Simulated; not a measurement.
# SnMnF6, r2SCAN +U: a self-consistent calculation at fixed positions

Program: an electronic-structure code (development build), plane waves with its own PAW datasets. The cell matches entry 1537431 of the Crystallography Open Database, at 1.046 times its volume per atom.

## Input

Lengths are in Å, energies in eV and positions fractional. Keys for the starting density, mixing and convergence are left out.

```yaml
crystal:
  lattice:
    - [2.74591182, 1.58535041, 4.78326673]
    - [-2.74591182, 1.58535041, 4.78326673]
    - [0.0, -3.17070083, 4.78326673]
  atoms:
    - { symbol: Sn, position: [0.0, 0.0, 0.0] }
    - { symbol: Mn, position: [0.5, 0.5, 0.5] }
    - { symbol: F, position: [0.421, 0.809, 0.019] }
    - { symbol: F, position: [0.019, 0.421, 0.809] }
    - { symbol: F, position: [0.809, 0.019, 0.421] }
    - { symbol: F, position: [0.579, 0.191, 0.981] }
    - { symbol: F, position: [0.981, 0.579, 0.191] }
    - { symbol: F, position: [0.191, 0.981, 0.579] }
kpoints:
  mp_grid: { grid: [4, 4, 4], shift: [0.5, 0.5, 0.5] }
magnetization:
  spin_polarized: true
scf:
  occupations: { method: fermi_dirac }
hamiltonian:
  pseudopotentials: { kind: paw }
  xc: r2scan
  hubbard:
    projectors: all-electron-ortho-atomic
    sites: [{ species: Mn, l: d, u_eff: 4.37 }]
basis:
  ecutwfc: 500
```

## Result

- Free energy: -14803.3737 eV per cell, -1850.4217 eV per atom (its zero depends on the PAW datasets)
- Energy extrapolated to zero smearing: -14803.3737 eV per cell
- Valence electrons: 71
- k-points at the start of the run: 12
- Spin: collinear
- Total spin moment of the cell: about 5.0 μB

Electrons near each atom are the smooth valence density's integral over a sphere (radii in Å: Sn 1.40, Mn 1.40, F 0.96). The spheres may overlap, only waves up to 11 Å⁻¹ are summed, and the values aren't ionic charges. The spin moments are the program's own, from other spheres that don't overlap.

| Atom | Electrons | Spin moment, μB |
|---|---|---|
| Sn 1 | 12.22 | 0.00 |
| Mn 2 | 13.22 | 4.62 |
| F 3 | 6.69 | 0.00 |
| F 4 | 6.69 | 0.00 |
| F 5 | 6.69 | 0.00 |
| F 6 | 6.69 | 0.00 |
| F 7 | 6.69 | 0.00 |
| F 8 | 6.69 | 0.00 |

Eigenvalues of the Hubbard occupation matrices (spin up; spin down):

- Mn 2 3d: 1.00 1.00 1.00 1.00 1.00; 0.01 0.01 0.01 0.03 0.03

Long-wave Fourier components of the smooth valence density, as its integral over the cell times exp(-iG·r), in electrons:

| h k l | d, Å | Re | Im |
|---|---|---|---|
| 1 1 1 | 4.783 | -1.50 | 0.00 |
| 0 0 1 | 4.515 | 4.29 | 0.00 |
| 0 1 0 | 4.515 | 4.29 | 0.00 |
| 1 0 0 | 4.515 | 4.29 | 0.00 |
| 0 1 1 | 3.964 | 16.9 | 0.00 |
| 1 0 1 | 3.964 | 16.9 | 0.00 |
| 1 1 0 | 3.964 | 16.9 | 0.00 |
| 1 1 2 | 2.864 | 21.3 | 0.00 |
| 1 2 1 | 2.864 | 21.3 | 0.00 |
| 2 1 1 | 2.864 | 21.3 | 0.00 |
| 0 1 -1 | 2.746 | 3.25 | 0.00 |
| 1 0 -1 | 2.746 | 3.25 | 0.00 |
| 1 -1 0 | 2.746 | 3.25 | 0.00 |
| 1 2 2 | 2.457 | -7.06 | 0.00 |

This state isn't known to be the ground state.
